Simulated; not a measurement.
# Ho2O2Br2, PBE: a self-consistent calculation at fixed positions

Program: an electronic-structure code (development build), plane waves with its own PAW datasets. The cell is a known structure type with other elements put in, then strained and with its atoms displaced. It was generated, and needn't be a real material.

## Input

Lengths are in Å, energies in eV and positions fractional. Keys for the starting density, mixing and convergence are left out.

```yaml
crystal:
  lattice:
    - [4.014773, -0.00053, 0.077694]
    - [-0.00053, 3.976783, -0.034938]
    - [0.14264, -0.064145, 7.299637]
  atoms:
    - { symbol: Ho, position: [0.270767, 0.280862, 0.155186] }
    - { symbol: Ho, position: [0.753175, 0.743228, 0.827004] }
    - { symbol: O, position: [0.785111, 0.279298, 0.984211] }
    - { symbol: O, position: [0.252222, 0.778592, 0.994888] }
    - { symbol: Br, position: [0.214213, 0.232231, 0.63557] }
    - { symbol: Br, position: [0.757941, 0.749126, 0.372844] }
kpoints:
  mp_grid: { grid: [5, 5, 3], shift: [0.5, 0.5, 0.0] }
magnetization:
  spin_polarized: false
scf:
  occupations: { method: fermi_dirac }
  lower_state_search: "off"
hamiltonian:
  pseudopotentials: { kind: paw }
  xc: pbe
basis:
  ecutwfc: 420
```

## Result

- Free energy: -29344.8909 eV per cell, -4890.8151 eV per atom (its zero depends on the PAW datasets)
- Energy extrapolated to zero smearing: -29344.2168 eV per cell
- Valence electrons: 68
- k-points at the start of the run: 38
- Spin: not polarised

Electrons near each atom are the smooth valence density's integral over a sphere (radii in Å: Ho 1.40, O 0.95, Br 1.40). The spheres may overlap, only waves up to 11 Å⁻¹ are summed, and the values aren't ionic charges.

| Atom | Electrons |
|---|---|
| Ho 1 | 18.85 |
| Ho 2 | 18.90 |
| O 3 | 5.64 |
| O 4 | 5.64 |
| Br 5 | 6.12 |
| Br 6 | 6.10 |

Long-wave Fourier components of the smooth valence density, as its integral over the cell times exp(-iG·r), in electrons:

| h k l | d, Å | Re | Im |
|---|---|---|---|
| 0 0 1 | 7.295 | 22.9 | 2.08 |
| 1 0 0 | 4.013 | 0.51 | 0.11 |
| 0 1 0 | 3.976 | -3.31 | 0.33 |
| 0 0 2 | 3.647 | -4.85 | -0.24 |
| 1 0 1 | 3.575 | -21.0 | 0.79 |
| 0 1 -1 | 3.517 | 17.3 | -3.50 |
| 0 1 1 | 3.466 | -21.5 | 0.69 |
| 1 0 -1 | 3.459 | 19.6 | -4.14 |
| 1 1 0 | 2.825 | -21.9 | 0.56 |
| 1 -1 0 | 2.824 | 22.3 | -0.41 |
| 1 0 2 | 2.753 | -26.3 | -0.98 |
| 0 1 -2 | 2.712 | 27.1 | -3.68 |
| 1 -1 1 | 2.670 | 2.53 | -0.30 |
| 0 1 2 | 2.665 | -24.3 | -0.81 |

This state isn't known to be the ground state.
